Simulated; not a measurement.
# ReF6Rb2, r2SCAN: a self-consistent calculation at fixed positions

Program: an electronic-structure code (development build), plane waves with its own PAW datasets. The cell matches entry 2242481 of the Crystallography Open Database, at 1.036 times its volume per atom.

## Input

Lengths are in Å, energies in eV and positions fractional. Keys for the starting density, mixing and convergence are left out.

```yaml
crystal:
  lattice:
    - [3.031505, 5.250716, 0.0]
    - [-3.031505, 5.250716, 0.0]
    - [0.0, 0.0, 4.77313]
  atoms:
    - { symbol: Re, position: [0.0, 0.0, 0.0] }
    - { symbol: F, position: [0.3151, 0.8425, 0.2231] }
    - { symbol: F, position: [0.8424, 0.3151, 0.2231] }
    - { symbol: F, position: [0.8425, 0.8424, 0.2231] }
    - { symbol: F, position: [0.1576, 0.1575, 0.7769] }
    - { symbol: F, position: [0.1575, 0.6849, 0.7769] }
    - { symbol: F, position: [0.6849, 0.1576, 0.7769] }
    - { symbol: Rb, position: [0.3333, 0.3334, 0.2971] }
    - { symbol: Rb, position: [0.6667, 0.6666, 0.7029] }
kpoints:
  mp_grid: { grid: [4, 4, 4], shift: [0.0, 0.0, 0.0] }
magnetization:
  spin_polarized: false
scf:
  occupations: { method: fermi_dirac }
  lower_state_search: "off"
hamiltonian:
  pseudopotentials: { kind: paw }
  xc: r2scan
basis:
  ecutwfc: 500
```

## Result

- Free energy: -22301.3116 eV per cell, -2477.9235 eV per atom (its zero depends on the PAW datasets)
- Energy extrapolated to zero smearing: -22301.1100 eV per cell
- Valence electrons: 75
- k-points at the start of the run: 24
- Spin: not polarised

Electrons near each atom are the smooth valence density's integral over a sphere (radii in Å: Re 1.40, F 0.96, Rb 1.40). The spheres may overlap, only waves up to 11 Å⁻¹ are summed, and the values aren't ionic charges.

| Atom | Electrons |
|---|---|
| Re 1 | 14.06 |
| F 2 | 6.75 |
| F 3 | 6.75 |
| F 4 | 6.75 |
| F 5 | 6.75 |
| F 6 | 6.75 |
| F 7 | 6.75 |
| Rb 8 | 7.45 |
| Rb 9 | 7.45 |

Long-wave Fourier components of the smooth valence density, as its integral over the cell times exp(-iG·r), in electrons:

| h k l | d, Å | Re | Im |
|---|---|---|---|
| 0 1 0 | 5.251 | 14.2 | 0.00 |
| 1 0 0 | 5.251 | 14.3 | 0.00 |
| 1 1 0 | 5.251 | 14.3 | 0.00 |
| 0 0 1 | 4.773 | 14.0 | 0.00 |
| 0 1 1 | 3.532 | 12.6 | 0.00 |
| 0 1 -1 | 3.532 | 11.6 | 0.00 |
| 1 0 1 | 3.532 | 12.6 | 0.00 |
| 1 0 -1 | 3.532 | 11.6 | 0.00 |
| 1 1 1 | 3.532 | 11.6 | 0.00 |
| 1 1 -1 | 3.532 | 12.6 | 0.00 |
| 1 2 0 | 3.031 | 5.86 | -0.01 |
| 1 -1 0 | 3.031 | 5.86 | -0.01 |
| 2 1 0 | 3.031 | 5.86 | 0.01 |
| 0 2 0 | 2.625 | -11.5 | 0.00 |

This state isn't known to be the ground state.
